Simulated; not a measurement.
# Cu4Zn8Br4, r2SCAN: a self-consistent calculation at fixed positions

Program: an electronic-structure code (development build), plane waves with its own PAW datasets. The cell is a known structure type with other elements put in, at an estimated volume. It was generated, and needn't be a real material.

## Input

Lengths are in Å, energies in eV and positions fractional. Keys for the starting density, mixing and convergence are left out.

```yaml
crystal:
  lattice:
    - [7.25442, 0.0, 0.0]
    - [0.0, 4.283976, 0.0]
    - [-2.46712, 0.0, 9.620265]
  atoms:
    - { symbol: Cu, position: [0.5369, 0.1431, 0.2492] }
    - { symbol: Cu, position: [0.9631, 0.6431, 0.2508] }
    - { symbol: Cu, position: [0.4631, 0.8569, 0.7508] }
    - { symbol: Cu, position: [0.0369, 0.3569, 0.7492] }
    - { symbol: Zn, position: [0.936, 0.2836, 0.3573] }
    - { symbol: Zn, position: [0.564, 0.7836, 0.1427] }
    - { symbol: Zn, position: [0.064, 0.7164, 0.6427] }
    - { symbol: Zn, position: [0.436, 0.2164, 0.8573] }
    - { symbol: Br, position: [0.295, 0.8936, 0.3872] }
    - { symbol: Br, position: [0.205, 0.3936, 0.1128] }
    - { symbol: Br, position: [0.705, 0.1064, 0.6128] }
    - { symbol: Br, position: [0.795, 0.6064, 0.8872] }
    - { symbol: Zn, position: [0.6351, 0.4997, 0.3603] }
    - { symbol: Zn, position: [0.8649, 0.9997, 0.1397] }
    - { symbol: Zn, position: [0.3649, 0.5003, 0.6397] }
    - { symbol: Zn, position: [0.1351, 0.0003, 0.8603] }
kpoints:
  mp_grid: { grid: [3, 4, 2], shift: [0.5, 0.5, 0.0] }
magnetization:
  spin_polarized: false
scf:
  occupations: { method: fermi_dirac }
  lower_state_search: "off"
hamiltonian:
  pseudopotentials: { kind: paw }
  xc: r2scan
basis:
  ecutwfc: 500
```

## Result

- Free energy: -64287.6104 eV per cell, -4017.9756 eV per atom (its zero depends on the PAW datasets)
- Energy extrapolated to zero smearing: -64287.5417 eV per cell
- Valence electrons: 200
- k-points at the start of the run: 8
- Spin: not polarised

Electrons near each atom are the smooth valence density's integral over a sphere (radii in Å: Cu 1.40, Zn 1.40, Br 1.40). The spheres may overlap, only waves up to 11 Å⁻¹ are summed, and the values aren't ionic charges.

| Atom | Electrons |
|---|---|
| Cu 1 | 19.36 |
| Cu 2 | 19.36 |
| Cu 3 | 19.36 |
| Cu 4 | 19.36 |
| Zn 5 | 11.83 |
| Zn 6 | 11.83 |
| Zn 7 | 11.83 |
| Zn 8 | 11.83 |
| Br 9 | 6.09 |
| Br 10 | 6.09 |
| Br 11 | 6.09 |
| Br 12 | 6.09 |
| Zn 13 | 11.78 |
| Zn 14 | 11.78 |
| Zn 15 | 11.78 |
| Zn 16 | 11.78 |

Long-wave Fourier components of the smooth valence density, as its integral over the cell times exp(-iG·r), in electrons:

| h k l | d, Å | Re | Im |
|---|---|---|---|
| 1 0 -1 | 6.495 | -42.6 | 0.00 |
| 1 0 1 | 5.103 | 37.3 | 0.00 |
| 0 0 2 | 4.810 | -81.7 | 0.00 |
| 0 1 1 | 3.913 | 19.6 | 0.00 |
| 0 1 -1 | 3.913 | 19.6 | 0.00 |
| 1 1 0 | 3.658 | -24.5 | 0.00 |
| 1 -1 0 | 3.658 | -24.5 | 0.00 |
| 1 1 -1 | 3.576 | -35.9 | 0.00 |
| 1 -1 -1 | 3.576 | 35.9 | 0.00 |
| 2 0 0 | 3.514 | 63.7 | 0.00 |
| 1 1 1 | 3.281 | 5.42 | 0.00 |
| 1 -1 1 | 3.281 | -5.42 | 0.00 |
| 2 0 -2 | 3.247 | -62.4 | 0.00 |
| 1 0 -3 | 3.237 | 14.0 | 0.00 |

This state isn't known to be the ground state.
